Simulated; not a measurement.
# Sc2Ce2Tl2, a composed functional: a self-consistent calculation at fixed positions

Program: an electronic-structure code (development build), plane waves with its own PAW datasets. The cell is a known structure type with other elements put in, at an estimated volume. It was generated, and needn't be a real material.

## Input

Lengths are in Å, energies in eV and positions fractional. Keys for the starting density, mixing and convergence are left out.

```yaml
crystal:
  lattice:
    - [0.0, 4.547248, 0.0]
    - [4.547248, 0.0, 0.0]
    - [2.273624, 2.273624, -8.353385]
  atoms:
    - { symbol: Sc, position: [0.5, 0.0, 0.0] }
    - { symbol: Sc, position: [0.0, 0.5, 0.0] }
    - { symbol: Ce, position: [0.326, 0.326, 0.348] }
    - { symbol: Ce, position: [0.674, 0.674, 0.652] }
    - { symbol: Tl, position: [0.124, 0.124, 0.752] }
    - { symbol: Tl, position: [0.876, 0.876, 0.248] }
kpoints:
  mp_grid: { grid: [4, 4, 2], shift: [0.5, 0.5, 0.5] }
magnetization:
  spin_polarized: false
scf:
  occupations: { method: cold, width: 0.1104 }
  lower_state_search: "off"
hamiltonian:
  pseudopotentials: { kind: paw }
  xc: { exchange: { rpw86: 0.32, b88: 0.68 }, correlation: lda }
basis:
  ecutwfc: 420
```

## Result

- Free energy: -40881.5208 eV per cell, -6813.5868 eV per atom (its zero depends on the PAW datasets)
- Energy extrapolated to zero smearing: -40881.5049 eV per cell
- Valence electrons: 72
- k-points at the start of the run: 10
- Spin: not polarised

Electrons near each atom are the smooth valence density's integral over a sphere (radii in Å: Sc 1.40, Ce 1.40, Tl 1.40). The spheres may overlap, only waves up to 11 Å⁻¹ are summed, and the values aren't ionic charges.

| Atom | Electrons |
|---|---|
| Sc 1 | 9.50 |
| Sc 2 | 9.50 |
| Ce 3 | 9.31 |
| Ce 4 | 9.31 |
| Tl 5 | 11.57 |
| Tl 6 | 11.57 |

Long-wave Fourier components of the smooth valence density, as its integral over the cell times exp(-iG·r), in electrons:

| h k l | d, Å | Re | Im |
|---|---|---|---|
| 0 0 1 | 8.353 | 8.45 | 0.00 |
| 0 1 0 | 4.388 | 6.76 | 0.00 |
| 0 1 1 | 4.388 | 6.77 | 0.00 |
| 1 0 0 | 4.388 | 6.76 | 0.00 |
| 1 0 1 | 4.388 | 6.77 | 0.00 |
| 0 0 2 | 4.177 | -7.41 | 0.00 |
| 0 1 2 | 3.522 | 0.07 | 0.00 |
| 0 1 -1 | 3.522 | 0.08 | 0.00 |
| 1 0 2 | 3.522 | 0.07 | 0.00 |
| 1 0 -1 | 3.522 | 0.08 | 0.00 |
| 1 1 1 | 3.215 | 11.9 | 0.00 |
| 1 -1 0 | 3.215 | 11.9 | 0.00 |
| 1 1 0 | 3.001 | -17.7 | 0.00 |
| 1 1 2 | 3.001 | -17.7 | 0.00 |

This state isn't known to be the ground state.
